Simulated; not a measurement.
# O3SrHf, r2SCAN: a self-consistent calculation at fixed positions

Program: an electronic-structure code (development build), plane waves with its own PAW datasets. The cell matches entry 1010425 of the Crystallography Open Database, at 1.029 times its volume per atom.

## Input

Lengths are in Å, energies in eV and positions fractional. Keys for the starting density, mixing and convergence are left out.

```yaml
crystal:
  lattice:
    - [4.108552, 0.0, 0.0]
    - [0.0, 4.108552, 0.0]
    - [0.0, 0.0, 4.108552]
  atoms:
    - { symbol: O, position: [0.5, 0.0, 0.0] }
    - { symbol: O, position: [0.0, 0.5, 0.0] }
    - { symbol: O, position: [0.0, 0.0, 0.5] }
    - { symbol: Sr, position: [0.5, 0.5, 0.5] }
    - { symbol: Hf, position: [0.0, 0.0, 0.0] }
kpoints:
  mp_grid: { grid: [5, 5, 5], shift: [0.0, 0.0, 0.0] }
magnetization:
  spin_polarized: false
scf:
  occupations: { method: fermi_dirac, width: 0.0434 }
  lower_state_search: "off"
hamiltonian:
  pseudopotentials: { kind: paw }
  xc: r2scan
basis:
  ecutwfc: 500
```

## Result

- Free energy: -21004.1951 eV per cell, -4200.8390 eV per atom (its zero depends on the PAW datasets)
- Energy extrapolated to zero smearing: -21004.1951 eV per cell
- Valence electrons: 54
- k-points at the start of the run: 10
- Spin: not polarised

Electrons near each atom are the smooth valence density's integral over a sphere (radii in Å: O 0.95, Sr 1.40, Hf 1.40). The spheres may overlap, only waves up to 11 Å⁻¹ are summed, and the values aren't ionic charges.

| Atom | Electrons |
|---|---|
| O 1 | 5.80 |
| O 2 | 5.80 |
| O 3 | 5.80 |
| Sr 4 | 7.96 |
| Hf 5 | 24.59 |

Long-wave Fourier components of the smooth valence density, as its integral over the cell times exp(-iG·r), in electrons:

| h k l | d, Å | Re | Im |
|---|---|---|---|
| 0 0 1 | 4.109 | 19.5 | 0.00 |
| 0 1 0 | 4.109 | 19.5 | 0.00 |
| 1 0 0 | 4.109 | 19.5 | 0.00 |
| 0 1 1 | 2.905 | 16.9 | 0.00 |
| 0 1 -1 | 2.905 | 16.9 | 0.00 |
| 1 0 1 | 2.905 | 16.9 | 0.00 |
| 1 0 -1 | 2.905 | 16.9 | 0.00 |
| 1 1 0 | 2.905 | 16.9 | 0.00 |
| 1 -1 0 | 2.905 | 16.9 | 0.00 |
| 1 1 1 | 2.372 | -0.08 | 0.00 |
| 1 1 -1 | 2.372 | -0.08 | 0.00 |
| 1 -1 1 | 2.372 | -0.08 | 0.00 |
| 1 -1 -1 | 2.372 | -0.08 | 0.00 |
| 0 0 2 | 2.054 | 24.6 | 0.00 |

This state isn't known to be the ground state.
